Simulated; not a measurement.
# Cl6Au2, PBE: a self-consistent calculation at fixed positions

Program: an electronic-structure code (development build), plane waves with its own PAW datasets. The cell is a known structure type with other elements put in, then strained and with its atoms displaced. It was generated, and needn't be a real material.

## Input

Lengths are in Å, energies in eV and positions fractional. Keys for the starting density, mixing and convergence are left out.

```yaml
crystal:
  lattice:
    - [3.920238, 0.13197, 0.097662]
    - [1.765332, -5.814947, -0.089856]
    - [-0.213132, -0.205056, -8.522872]
  atoms:
    - { symbol: Cl, position: [0.60048, 0.786502, 0.945218] }
    - { symbol: Cl, position: [0.397997, 0.218915, 0.453854] }
    - { symbol: Cl, position: [0.364972, 0.209593, 0.049808] }
    - { symbol: Cl, position: [0.641702, 0.77974, 0.55346] }
    - { symbol: Au, position: [0.114072, 0.831608, 0.735902] }
    - { symbol: Au, position: [0.899632, 0.164481, 0.245409] }
    - { symbol: Cl, position: [0.848997, 0.304017, 0.745256] }
    - { symbol: Cl, position: [0.149123, 0.658128, 0.238154] }
kpoints:
  mp_grid: { grid: [5, 3, 2], shift: [0.0, 0.5, 0.0] }
magnetization:
  spin_polarized: false
scf:
  occupations: { method: fermi_dirac }
  lower_state_search: "off"
hamiltonian:
  pseudopotentials: { kind: paw }
  xc: pbe
basis:
  ecutwfc: 420
```

## Result

- Free energy: -32773.8941 eV per cell, -4096.7368 eV per atom (its zero depends on the PAW datasets)
- Energy extrapolated to zero smearing: -32773.7093 eV per cell
- Valence electrons: 80
- k-points at the start of the run: 16
- Spin: not polarised

Electrons near each atom are the smooth valence density's integral over a sphere (radii in Å: Cl 1.28, Au 1.40). The spheres may overlap, only waves up to 11 Å⁻¹ are summed, and the values aren't ionic charges.

| Atom | Electrons |
|---|---|
| Cl 1 | 6.04 |
| Cl 2 | 6.02 |
| Cl 3 | 6.05 |
| Cl 4 | 6.09 |
| Au 5 | 17.58 |
| Au 6 | 17.51 |
| Cl 7 | 6.01 |
| Cl 8 | 5.99 |

Long-wave Fourier components of the smooth valence density, as its integral over the cell times exp(-iG·r), in electrons:

| h k l | d, Å | Re | Im |
|---|---|---|---|
| 0 0 1 | 8.508 | -0.81 | 0.41 |
| 0 1 0 | 5.867 | 16.2 | -0.37 |
| 0 1 1 | 4.935 | -23.8 | -0.20 |
| 0 1 -1 | 4.731 | 23.2 | -1.81 |
| 0 0 2 | 4.254 | -23.3 | -4.55 |
| 1 0 0 | 3.784 | 13.8 | -0.79 |
| 1 1 0 | 3.639 | 14.9 | -0.30 |
| 1 0 -1 | 3.538 | -6.59 | 0.28 |
| 0 1 2 | 3.520 | -5.09 | -1.03 |
| 1 1 -1 | 3.383 | -1.32 | -2.53 |
| 1 0 1 | 3.382 | 5.40 | -1.59 |
| 0 1 -2 | 3.372 | -7.94 | 1.25 |
| 1 1 1 | 3.310 | -0.26 | -0.75 |
| 0 2 0 | 2.933 | -27.2 | -1.45 |

This state isn't known to be the ground state.
